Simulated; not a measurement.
# Mo2Ta2N2, LDA with spin-orbit coupling: a self-consistent calculation at fixed positions

Program: an electronic-structure code (development build), plane waves with its own PAW datasets. The cell matches entry 1525430 of the Crystallography Open Database, at 0.988 times its volume per atom.

## Input

Lengths are in Å, energies in eV and positions fractional. Keys for the starting density, mixing and convergence are left out.

```yaml
crystal:
  lattice:
    - [3.068714, 0.0, 0.0]
    - [0.0, 3.068714, 0.0]
    - [0.0, 0.0, 7.768896]
  atoms:
    - { symbol: Mo, position: [0.0, 0.5, 0.9], spin: 2, spin_axis: [0.0, 0.0, 1.0] }
    - { symbol: Mo, position: [0.5, 0.0, 0.1], spin: 2, spin_axis: [0.0, 0.0, 1.0] }
    - { symbol: Ta, position: [0.0, 0.5, 0.335] }
    - { symbol: Ta, position: [0.5, 0.0, 0.665] }
    - { symbol: "N", position: [0.0, 0.5, 0.617] }
    - { symbol: "N", position: [0.5, 0.0, 0.383] }
kpoints:
  mp_grid: { grid: [6, 6, 3], shift: [0.0, 0.0, 0.5] }
magnetization:
  noncollinear: true
  spin_orbit: true
scf:
  occupations: { method: fermi_dirac, width: 0.0306 }
hamiltonian:
  pseudopotentials: { kind: paw_fr }
  xc: lda
basis:
  ecutwfc: 420
```

## Result

- Free energy: -29849.7223 eV per cell, -4974.9537 eV per atom (its zero depends on the PAW datasets)
- Energy extrapolated to zero smearing: -29849.7170 eV per cell
- Valence electrons: 64
- k-points at the start of the run: 20
- Spin: spinor wavefunctions, with every site's spin moment under 0.01 μB

Electrons near each atom are the smooth valence density's integral over a sphere (radii in Å: Mo 1.40, Ta 1.40, N 1.02). The spheres may overlap, only waves up to 11 Å⁻¹ are summed, and the values aren't ionic charges.

| Atom | Electrons |
|---|---|
| Mo 1 | 13.03 |
| Mo 2 | 13.03 |
| Ta 3 | 11.60 |
| Ta 4 | 11.60 |
| N 5 | 5.08 |
| N 6 | 5.08 |

Long-wave Fourier components of the smooth valence density, as its integral over the cell times exp(-iG·r), in electrons:

| h k l | d, Å | Re | Im |
|---|---|---|---|
| 0 0 1 | 7.769 | 1.87 | 0.00 |
| 0 0 2 | 3.884 | -1.35 | 0.00 |
| 0 1 1 | 2.854 | 0.00 | -2.23 |
| 0 1 -1 | 2.854 | 0.00 | 2.23 |
| 1 0 1 | 2.854 | 0.00 | 2.23 |
| 1 0 -1 | 2.854 | 0.00 | -2.23 |
| 0 0 3 | 2.590 | 10.1 | 0.00 |
| 0 1 2 | 2.408 | 0.00 | -14.2 |
| 0 1 -2 | 2.408 | 0.00 | 14.2 |
| 1 0 2 | 2.408 | 0.00 | 14.2 |
| 1 0 -2 | 2.408 | 0.00 | -14.2 |
| 1 1 0 | 2.170 | -22.8 | 0.00 |
| 1 -1 0 | 2.170 | -22.8 | 0.00 |
| 1 1 1 | 2.090 | -0.34 | 0.00 |

This state isn't known to be the ground state.
